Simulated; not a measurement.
# Zn2C2O6, r2SCAN: a self-consistent calculation at fixed positions

Program: an electronic-structure code (development build), plane waves with its own PAW datasets. The cell matches entry 9000099 of the Crystallography Open Database, at 0.980 times its volume per atom.

## Input

Lengths are in Å, energies in eV and positions fractional. Keys for the starting density, mixing and convergence are left out.

```yaml
crystal:
  lattice:
    - [4.621612, 0.0, 0.0]
    - [-2.310806, 4.00244, 0.0]
    - [-2.310806, 1.334147, 4.974759]
  atoms:
    - { symbol: Zn, position: [0.0, 0.0, 0.0] }
    - { symbol: Zn, position: [0.5, 0.5, 0.5] }
    - { symbol: C, position: [0.25, 0.75, 0.75] }
    - { symbol: C, position: [0.75, 0.25, 0.25] }
    - { symbol: O, position: [0.5264, 0.75, 0.75] }
    - { symbol: O, position: [0.25, 0.0264, 0.75] }
    - { symbol: O, position: [0.9736, 0.4736, 0.75] }
    - { symbol: O, position: [0.4736, 0.25, 0.25] }
    - { symbol: O, position: [0.75, 0.9736, 0.25] }
    - { symbol: O, position: [0.0264, 0.5264, 0.25] }
kpoints:
  mp_grid: { grid: [5, 5, 4], shift: [0.5, 0.5, 0.5] }
magnetization:
  spin_polarized: false
scf:
  occupations: { method: methfessel_paxton, width: 0.0247 }
  lower_state_search: "off"
hamiltonian:
  pseudopotentials: { kind: paw }
  xc: r2scan
basis:
  ecutwfc: 500
```

## Result

- Free energy: -10566.2969 eV per cell, -1056.6297 eV per atom (its zero depends on the PAW datasets)
- Energy extrapolated to zero smearing: -10566.2969 eV per cell
- Valence electrons: 68
- k-points at the start of the run: 30
- Spin: not polarised

Electrons near each atom are the smooth valence density's integral over a sphere (radii in Å: Zn 1.40, C 1.06, O 0.95). The spheres may overlap, only waves up to 11 Å⁻¹ are summed, and the values aren't ionic charges.

| Atom | Electrons |
|---|---|
| Zn 1 | 11.40 |
| Zn 2 | 11.40 |
| C 3 | 6.04 |
| C 4 | 6.04 |
| O 5 | 6.04 |
| O 6 | 6.04 |
| O 7 | 6.04 |
| O 8 | 6.04 |
| O 9 | 6.04 |
| O 10 | 6.04 |

Long-wave Fourier components of the smooth valence density, as its integral over the cell times exp(-iG·r), in electrons:

| h k l | d, Å | Re | Im |
|---|---|---|---|
| 0 1 1 | 3.527 | 6.94 | 0.00 |
| 1 0 -1 | 3.527 | 6.94 | 0.00 |
| 1 -1 0 | 3.527 | 6.94 | 0.00 |
| 1 -1 -2 | 2.729 | 25.1 | 0.00 |
| 0 1 -1 | 2.729 | 25.1 | 0.00 |
| 1 0 1 | 2.729 | 25.1 | 0.00 |
| 0 0 2 | 2.487 | -11.5 | 0.00 |
| 1 -2 -1 | 2.311 | 7.92 | 0.00 |
| 2 -1 -1 | 2.311 | 7.92 | 0.00 |
| 1 1 0 | 2.311 | 7.92 | 0.00 |
| 1 1 1 | 2.096 | 14.9 | 0.00 |
| 1 -2 0 | 2.096 | 14.9 | 0.00 |
| 1 -2 -2 | 2.096 | -14.9 | 0.00 |
| 2 -1 0 | 2.096 | -14.9 | 0.00 |

This state isn't known to be the ground state.
